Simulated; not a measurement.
# Rb2Cu6S4, revPBE: a self-consistent calculation at fixed positions

Program: an electronic-structure code (development build), plane waves with its own PAW datasets. The cell is strained, with displaced atoms. It was generated, and needn't be a real material.

## Input

Lengths are in Å, energies in eV and positions fractional. Keys for the starting density, mixing and convergence are left out.

```yaml
crystal:
  lattice:
    - [0.006926, 3.916611, 0.152727]
    - [7.309467, -1.94529, -0.198493]
    - [3.252001, -0.29448, -7.753681]
  atoms:
    - { symbol: Rb, position: [0.140249, 0.268932, 0.957643] }
    - { symbol: Rb, position: [0.865642, 0.726839, 0.042523] }
    - { symbol: Cu, position: [0.59206, 0.184013, 0.366027] }
    - { symbol: Cu, position: [0.406459, 0.803409, 0.641894] }
    - { symbol: Cu, position: [0.684066, 0.37406, 0.572246] }
    - { symbol: Cu, position: [0.306844, 0.617129, 0.430105] }
    - { symbol: Cu, position: [0.055906, 0.118447, 0.595597] }
    - { symbol: Cu, position: [0.928566, 0.879221, 0.402823] }
    - { symbol: S, position: [0.472949, 0.955522, 0.243998] }
    - { symbol: S, position: [0.515916, 0.044492, 0.75602] }
    - { symbol: S, position: [0.187435, 0.380898, 0.326486] }
    - { symbol: S, position: [0.807648, 0.612363, 0.674863] }
kpoints:
  mp_grid: { grid: [5, 3, 3], shift: [0.5, 0.5, 0.0] }
magnetization:
  spin_polarized: false
scf:
  occupations: { method: fermi_dirac }
  lower_state_search: "off"
hamiltonian:
  pseudopotentials: { kind: paw }
  xc: revpbe
basis:
  ecutwfc: 420
```

## Result

- Free energy: -49940.7075 eV per cell, -4161.7256 eV per atom (its zero depends on the PAW datasets)
- Energy extrapolated to zero smearing: -49940.7069 eV per cell
- Valence electrons: 156
- k-points at the start of the run: 23
- Spin: not polarised

Electrons near each atom are the smooth valence density's integral over a sphere (radii in Å: Rb 1.40, Cu 1.40, S 1.32). The spheres may overlap, only waves up to 11 Å⁻¹ are summed, and the values aren't ionic charges.

| Atom | Electrons |
|---|---|
| Rb 1 | 7.53 |
| Rb 2 | 7.52 |
| Cu 3 | 18.69 |
| Cu 4 | 18.66 |
| Cu 5 | 18.76 |
| Cu 6 | 18.72 |
| Cu 7 | 18.81 |
| Cu 8 | 18.78 |
| S 9 | 5.52 |
| S 10 | 5.52 |
| S 11 | 5.48 |
| S 12 | 5.48 |

Long-wave Fourier components of the smooth valence density, as its integral over the cell times exp(-iG·r), in electrons:

| h k l | d, Å | Re | Im |
|---|---|---|---|
| 0 0 1 | 7.681 | -75.5 | 0.69 |
| 0 1 0 | 6.694 | 13.7 | -0.20 |
| 0 1 1 | 6.511 | -4.73 | 0.08 |
| 0 1 -1 | 4.266 | -4.32 | 1.46 |
| 0 1 2 | 4.125 | -12.0 | -0.77 |
| 0 0 2 | 3.840 | 23.5 | 0.11 |
| 1 0 0 | 3.786 | -6.83 | 0.63 |
| 1 -1 0 | 3.717 | -5.50 | 1.65 |
| 0 2 1 | 3.655 | -0.83 | -0.53 |
| 1 -1 -1 | 3.620 | 10.6 | -1.29 |
| 1 0 1 | 3.449 | 11.7 | -1.80 |
| 0 2 0 | 3.347 | -21.9 | -1.87 |
| 1 0 -1 | 3.345 | 5.13 | -0.36 |
| 0 2 2 | 3.255 | 1.78 | 0.61 |

This state isn't known to be the ground state.
